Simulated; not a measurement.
# Sc5Ni3PdSi6, r2SCAN: a self-consistent calculation at fixed positions

Program: an electronic-structure code (development build), plane waves with its own PAW datasets. The cell is a crystal's, with a point defect. It was generated, and needn't be a real material.

## Input

Lengths are in Å, energies in eV and positions fractional. Keys for the starting density, mixing and convergence are left out.

```yaml
crystal:
  lattice:
    - [-1.941476, 4.521557, 6.406637]
    - [3.793707, 0.02695, -0.046344]
    - [2.005586, 4.523597, -6.388729]
  atoms:
    - { symbol: Sc, position: [0.001388, 0.979624, 0.991347] }
    - { symbol: Sc, position: [0.284085, 0.269492, 0.724576] }
    - { symbol: Sc, position: [0.719038, 0.687084, 0.255068] }
    - { symbol: Sc, position: [0.672658, 0.456922, 0.682137] }
    - { symbol: Sc, position: [0.314623, 0.457637, 0.348142] }
    - { symbol: Ni, position: [0.451256, 0.175981, 0.102577] }
    - { symbol: Ni, position: [0.911951, 0.171501, 0.576503] }
    - { symbol: Pd, position: [0.579198, 0.829807, 0.914413] }
    - { symbol: Ni, position: [0.105002, 0.819794, 0.431493] }
    - { symbol: Si, position: [0.732138, 0.367831, 0.021276] }
    - { symbol: Si, position: [0.992024, 0.390616, 0.274664] }
    - { symbol: Si, position: [0.269916, 0.66015, 6.8e-05] }
    - { symbol: Si, position: [0.036848, 0.627487, 0.738951] }
    - { symbol: Si, position: [0.398102, 0.914935, 0.578445] }
    - { symbol: Si, position: [0.57799, 0.066017, 0.411906] }
kpoints:
  mp_grid: { grid: [3, 5, 3], shift: [0.0, 0.0, 0.5] }
magnetization:
  spin_polarized: false
scf:
  occupations: { method: gaussian, width: 0.1757 }
  lower_state_search: "off"
hamiltonian:
  pseudopotentials: { kind: paw }
  xc: r2scan
basis:
  ecutwfc: 500
```

## Result

- Free energy: -39069.7343 eV per cell, -2604.6490 eV per atom (its zero depends on the PAW datasets)
- Energy extrapolated to zero smearing: -39069.7009 eV per cell
- Valence electrons: 151
- k-points at the start of the run: 23
- Spin: not polarised

Electrons near each atom are the smooth valence density's integral over a sphere (radii in Å: Sc 1.40, Ni 1.38, Pd 1.40, Si 1.40). The spheres may overlap, only waves up to 11 Å⁻¹ are summed, and the values aren't ionic charges.

| Atom | Electrons |
|---|---|
| Sc 1 | 9.56 |
| Sc 2 | 9.85 |
| Sc 3 | 9.88 |
| Sc 4 | 9.77 |
| Sc 5 | 10.02 |
| Ni 6 | 18.07 |
| Ni 7 | 17.86 |
| Pd 8 | 17.90 |
| Ni 9 | 18.17 |
| Si 10 | 4.22 |
| Si 11 | 3.94 |
| Si 12 | 3.77 |
| Si 13 | 3.82 |
| Si 14 | 4.21 |
| Si 15 | 3.90 |

Long-wave Fourier components of the smooth valence density, as its integral over the cell times exp(-iG·r), in electrons:

| h k l | d, Å | Re | Im |
|---|---|---|---|
| 1 0 0 | 7.391 | -5.38 | -0.13 |
| 0 0 1 | 7.362 | -4.52 | -0.23 |
| 1 0 -1 | 6.373 | -24.1 | 4.14 |
| 1 0 1 | 4.522 | -40.7 | 9.50 |
| 2 0 -1 | 3.852 | 12.9 | -1.70 |
| 1 0 -2 | 3.839 | 2.65 | -5.20 |
| 2 0 0 | 3.695 | 15.7 | -4.72 |
| 0 0 2 | 3.681 | 16.1 | -3.15 |
| 1 -1 -1 | 3.659 | 21.3 | -2.35 |
| 0 1 0 | 3.611 | 14.0 | -4.25 |
| 0 1 1 | 3.515 | 17.4 | 4.33 |
| 1 -1 0 | 3.480 | 12.5 | -5.77 |
| 2 0 -2 | 3.187 | -1.36 | 4.33 |
| 1 -1 -2 | 3.106 | -0.08 | 1.99 |

This state isn't known to be the ground state.
